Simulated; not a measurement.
# N8Mo2Cu2, a composed functional: a self-consistent calculation at fixed positions

Program: an electronic-structure code (development build), plane waves with its own PAW datasets. The cell is a known structure type with other elements put in, at an estimated volume. It was generated, and needn't be a real material.

## Input

Lengths are in Å, energies in eV and positions fractional. Keys for the starting density, mixing and convergence are left out.

```yaml
crystal:
  lattice:
    - [4.864636, 0.0, 0.0]
    - [-0.222886, 4.998726, 0.0]
    - [-0.943739, 0.066603, 5.947425]
  atoms:
    - { symbol: "N", position: [0.7872, 0.5738, 0.3783] }
    - { symbol: "N", position: [0.2128, 0.4262, 0.6217] }
    - { symbol: Mo, position: [0.03598, 0.25649, 0.32487] }
    - { symbol: Mo, position: [0.96402, 0.74351, 0.67513] }
    - { symbol: "N", position: [0.2202, 0.953, 0.4055] }
    - { symbol: "N", position: [0.7798, 0.047, 0.5945] }
    - { symbol: Cu, position: [0.48962, 0.24404, 0.84441] }
    - { symbol: Cu, position: [0.51038, 0.75596, 0.15559] }
    - { symbol: "N", position: [0.2496, 0.4282, 0.1465] }
    - { symbol: "N", position: [0.7504, 0.5718, 0.8535] }
    - { symbol: "N", position: [0.7348, 0.1009, 0.1212] }
    - { symbol: "N", position: [0.2652, 0.8991, 0.8788] }
kpoints:
  mp_grid: { grid: [4, 4, 3], shift: [0.5, 0.5, 0.0] }
magnetization:
  spin_polarized: false
scf:
  occupations: { method: fermi_dirac }
  lower_state_search: "off"
hamiltonian:
  pseudopotentials: { kind: paw }
  xc:
    exchange: { pbe: { weight: 1.0, kappa: 1.097, mu: 0.2192 } }
    correlation: { pbe: { weight: 1.0, beta: 0.0367 } }
basis:
  ecutwfc: 420
```

## Result

- Free energy: -26293.7670 eV per cell, -2191.1473 eV per atom (its zero depends on the PAW datasets)
- Energy extrapolated to zero smearing: -26293.5874 eV per cell
- Valence electrons: 106
- k-points at the start of the run: 24
- Spin: not polarised

Electrons near each atom are the smooth valence density's integral over a sphere (radii in Å: N 1.02, Mo 1.40, Cu 1.40). The spheres may overlap, only waves up to 11 Å⁻¹ are summed, and the values aren't ionic charges.

| Atom | Electrons |
|---|---|
| N 1 | 4.72 |
| N 2 | 4.72 |
| Mo 3 | 13.87 |
| Mo 4 | 13.87 |
| N 5 | 4.72 |
| N 6 | 4.72 |
| Cu 7 | 18.80 |
| Cu 8 | 18.80 |
| N 9 | 4.78 |
| N 10 | 4.78 |
| N 11 | 4.72 |
| N 12 | 4.72 |

Long-wave Fourier components of the smooth valence density, as its integral over the cell times exp(-iG·r), in electrons:

| h k l | d, Å | Re | Im |
|---|---|---|---|
| 0 0 1 | 5.947 | 6.96 | 0.00 |
| 0 1 0 | 4.998 | 0.09 | 0.00 |
| 1 0 0 | 4.800 | -9.91 | 0.00 |
| 1 0 -1 | 4.058 | -27.5 | 0.00 |
| 0 1 1 | 3.848 | 7.43 | 0.00 |
| 0 1 -1 | 3.806 | -7.16 | 0.00 |
| 1 -1 0 | 3.538 | 3.30 | 0.00 |
| 1 0 1 | 3.479 | -29.2 | 0.00 |
| 1 1 0 | 3.391 | -8.39 | 0.00 |
| 1 -1 -1 | 3.219 | -41.8 | 0.00 |
| 1 1 -1 | 3.086 | 37.0 | 0.00 |
| 0 0 2 | 2.974 | -18.4 | 0.00 |
| 1 -1 1 | 2.888 | 33.6 | 0.00 |
| 1 1 1 | 2.824 | -32.3 | 0.00 |

This state isn't known to be the ground state.
